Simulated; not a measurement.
# Zn4La2, PBE: a self-consistent calculation at fixed positions

Program: an electronic-structure code (development build), plane waves with its own PAW datasets. The cell is strained, with displaced atoms. It was generated, and needn't be a real material.

## Input

Lengths are in Å, energies in eV and positions fractional. Keys for the starting density, mixing and convergence are left out.

```yaml
crystal:
  lattice:
    - [-2.364635, 3.9128, 3.840747]
    - [4.986457, 0.053208, 0.10294]
    - [2.451267, 3.803604, -3.681152]
  atoms:
    - { symbol: Zn, position: [0.224895, 0.169703, 0.899661] }
    - { symbol: Zn, position: [0.594375, 0.152165, 0.278832] }
    - { symbol: Zn, position: [0.787713, 0.842915, 0.120536] }
    - { symbol: Zn, position: [0.402043, 0.831779, 0.719351] }
    - { symbol: La, position: [0.798992, 0.552547, 0.720635] }
    - { symbol: La, position: [0.205926, 0.450422, 0.301697] }
kpoints:
  mp_grid: { grid: [3, 4, 4], shift: [0.0, 0.0, 0.5] }
magnetization:
  spin_polarized: false
scf:
  occupations: { method: fermi_dirac }
  lower_state_search: "off"
hamiltonian:
  pseudopotentials: { kind: paw }
  xc: pbe
basis:
  ecutwfc: 420
```

## Result

- Free energy: -25778.3296 eV per cell, -4296.3883 eV per atom (its zero depends on the PAW datasets)
- Energy extrapolated to zero smearing: -25778.2456 eV per cell
- Valence electrons: 70
- k-points at the start of the run: 24
- Spin: not polarised

Electrons near each atom are the smooth valence density's integral over a sphere (radii in Å: Zn 1.40, La 1.40). The spheres may overlap, only waves up to 11 Å⁻¹ are summed, and the values aren't ionic charges.

| Atom | Electrons |
|---|---|
| Zn 1 | 11.17 |
| Zn 2 | 11.19 |
| Zn 3 | 11.17 |
| Zn 4 | 11.18 |
| La 5 | 8.19 |
| La 6 | 8.16 |

Long-wave Fourier components of the smooth valence density, as its integral over the cell times exp(-iG·r), in electrons:

| h k l | d, Å | Re | Im |
|---|---|---|---|
| 1 0 0 | 5.533 | -8.92 | -0.43 |
| 0 0 1 | 5.309 | 8.52 | -0.79 |
| 0 1 0 | 4.252 | 8.84 | 0.24 |
| 0 1 1 | 4.224 | -0.61 | -2.90 |
| 1 -1 0 | 4.146 | 0.78 | 0.70 |
| 1 -1 -1 | 4.090 | 8.92 | -0.63 |
| 1 0 1 | 3.855 | 17.1 | -0.33 |
| 1 0 -1 | 3.807 | -7.13 | 0.27 |
| 1 1 1 | 2.916 | 20.9 | 0.74 |
| 1 1 0 | 2.914 | -15.8 | 1.11 |
| 0 1 -1 | 2.823 | 13.3 | 0.70 |
| 2 -1 0 | 2.813 | 20.2 | -0.50 |
| 1 -1 1 | 2.800 | 18.4 | -1.36 |
| 0 1 2 | 2.798 | 18.6 | -3.70 |

This state isn't known to be the ground state.
